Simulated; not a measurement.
# MoOs, a composed functional: a self-consistent calculation at fixed positions

Program: an electronic-structure code (development build), plane waves with its own PAW datasets. The cell is a known structure type with other elements put in, at an estimated volume. It was generated, and needn't be a real material.

## Input

Lengths are in Å, energies in eV and positions fractional. Keys for the starting density, mixing and convergence are left out.

```yaml
crystal:
  lattice:
    - [3.15069002, 0.0, 0.0]
    - [-1.57534501, 2.72857974, 0.0]
    - [0.0, 0.0, 3.08156436]
  atoms:
    - { symbol: Mo, position: [0.0, 0.0, 0.0], spin: 2.0 }
    - { symbol: Os, position: [0.6667, 0.3333, 0.5], spin: -2.0 }
kpoints:
  mp_grid: { grid: [7, 7, 6], shift: [0, 0, 0] }
magnetization:
  spin_polarized: true
scf:
  occupations: { method: gaussian, width: 0.0197 }
hamiltonian:
  pseudopotentials: { kind: paw }
  xc:
    exchange: pbe
    correlation: pbe
    exx: { coeff: 0.286, omega: 0.247 }
basis:
  ecutwfc: 420
```

## Result

- Free energy: -16340.9097 eV per cell, -8170.4549 eV per atom (its zero depends on the PAW datasets)
- Energy extrapolated to zero smearing: -16340.9097 eV per cell
- Valence electrons: 30
- k-points at the start of the run: 64
- Spin: collinear
- Total spin moment of the cell: about 0.0 μB

Electrons near each atom are the smooth valence density's integral over a sphere (radii in Å: Mo 1.40, Os 1.40). The spheres may overlap, only waves up to 11 Å⁻¹ are summed, and the values aren't ionic charges. The spin moments are the program's own, from other spheres that don't overlap.

| Atom | Electrons | Spin moment, μB |
|---|---|---|
| Mo 1 | 13.88 | -0.01 |
| Os 2 | 15.94 | 0.05 |

Long-wave Fourier components of the smooth valence density, as its integral over the cell times exp(-iG·r), in electrons:

| h k l | d, Å | Re | Im |
|---|---|---|---|
| 0 0 1 | 3.082 | -1.44 | 0.00 |
| 1 0 0 | 2.729 | 2.88 | 7.15 |
| 0 1 0 | 2.729 | 2.88 | -7.15 |
| 1 -1 0 | 2.729 | 2.87 | -7.15 |
| 0 1 1 | 2.043 | 7.15 | 4.58 |
| 0 1 -1 | 2.043 | 7.15 | 4.58 |
| 1 0 1 | 2.043 | 7.15 | -4.58 |
| 1 0 -1 | 2.043 | 7.15 | -4.58 |
| 1 -1 1 | 2.043 | 7.15 | 4.58 |
| 1 -1 -1 | 2.043 | 7.15 | 4.58 |
| 1 1 0 | 1.575 | 5.42 | 0.00 |
| 2 -1 0 | 1.575 | 5.42 | 0.00 |
| 1 -2 0 | 1.575 | 5.42 | 0.00 |
| 0 0 2 | 1.541 | 5.02 | 0.00 |

This state isn't known to be the ground state.
